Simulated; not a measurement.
# Te4Th2I4, HSE06: a self-consistent calculation at fixed positions

Program: an electronic-structure code (development build), plane waves with its own PAW datasets. The cell is strained, with displaced atoms. It was generated, and needn't be a real material.

## Input

Lengths are in Å, energies in eV and positions fractional. Keys for the starting density, mixing and convergence are left out.

```yaml
crystal:
  lattice:
    - [7.401194, -0.191724, 0.024791]
    - [3.880429, -7.222483, 0.09046]
    - [2.691383, 0.008096, -7.04278]
  atoms:
    - { symbol: Te, position: [0.129266, 0.004825, 0.632347] }
    - { symbol: Te, position: [0.890301, 0.989459, 0.356095] }
    - { symbol: Th, position: [0.122567, 0.715013, 0.024211] }
    - { symbol: Th, position: [0.874066, 0.273266, 0.01511] }
    - { symbol: Te, position: [0.66506, 0.007006, 0.072723] }
    - { symbol: Te, position: [0.359893, 0.994636, 0.871711] }
    - { symbol: I, position: [0.45657, 0.566658, 0.248745] }
    - { symbol: I, position: [0.986087, 0.616982, 0.750252] }
    - { symbol: I, position: [0.593033, 0.407313, 0.764256] }
    - { symbol: I, position: [0.049851, 0.401447, 0.240053] }
kpoints:
  mp_grid: { grid: [2, 2, 2], shift: [0, 0, 0] }
magnetization:
  spin_polarized: false
scf:
  occupations: { method: gaussian, width: 0.023 }
hamiltonian:
  pseudopotentials: { kind: paw }
  xc: hse06
basis:
  ecutwfc: 420
```

## Result

The hybrid ran on the mesh above. Its free energy and density were then corrected to a 3×3×3 mesh, by adding the change that a PBE run showed between the two meshes.

- Free energy: -84489.1477 eV per cell, -8448.9148 eV per atom (its zero depends on the PAW datasets)
- Valence electrons: 156
- k-points at the start of the run: 8
- Spin: not polarised

Electrons near each atom are the smooth valence density's integral over a sphere (radii in Å: Te 1.40, Th 1.40, I 1.40). The spheres may overlap, only waves up to 11 Å⁻¹ are summed, and the values aren't ionic charges.

| Atom | Electrons |
|---|---|
| Te 1 | 14.07 |
| Te 2 | 14.11 |
| Th 3 | 8.52 |
| Th 4 | 8.52 |
| Te 5 | 14.13 |
| Te 6 | 14.12 |
| I 7 | 15.22 |
| I 8 | 15.18 |
| I 9 | 15.19 |
| I 10 | 15.21 |

Long-wave Fourier components of the smooth valence density, as its integral over the cell times exp(-iG·r), in electrons:

| h k l | d, Å | Re | Im |
|---|---|---|---|
| 0 1 0 | 7.118 | 3.25 | -0.56 |
| 0 0 1 | 7.051 | 25.3 | 1.07 |
| 1 1 0 | 6.360 | 17.9 | 3.18 |
| 1 0 0 | 6.088 | 18.8 | 1.04 |
| 1 1 1 | 5.704 | -0.60 | 1.44 |
| 1 0 1 | 5.579 | -4.54 | 1.75 |
| 0 1 -1 | 5.065 | 2.61 | -7.18 |
| 0 1 1 | 4.955 | -3.89 | 3.64 |
| 1 1 -1 | 4.119 | -24.1 | 6.35 |
| 1 2 0 | 4.018 | -18.3 | -2.82 |
| 1 0 -1 | 4.014 | -20.4 | 7.00 |
| 1 -1 0 | 3.815 | -6.77 | -2.75 |
| 1 2 1 | 3.812 | 29.5 | -4.26 |
| 1 -1 1 | 3.702 | 27.5 | -4.60 |

This state isn't known to be the ground state.
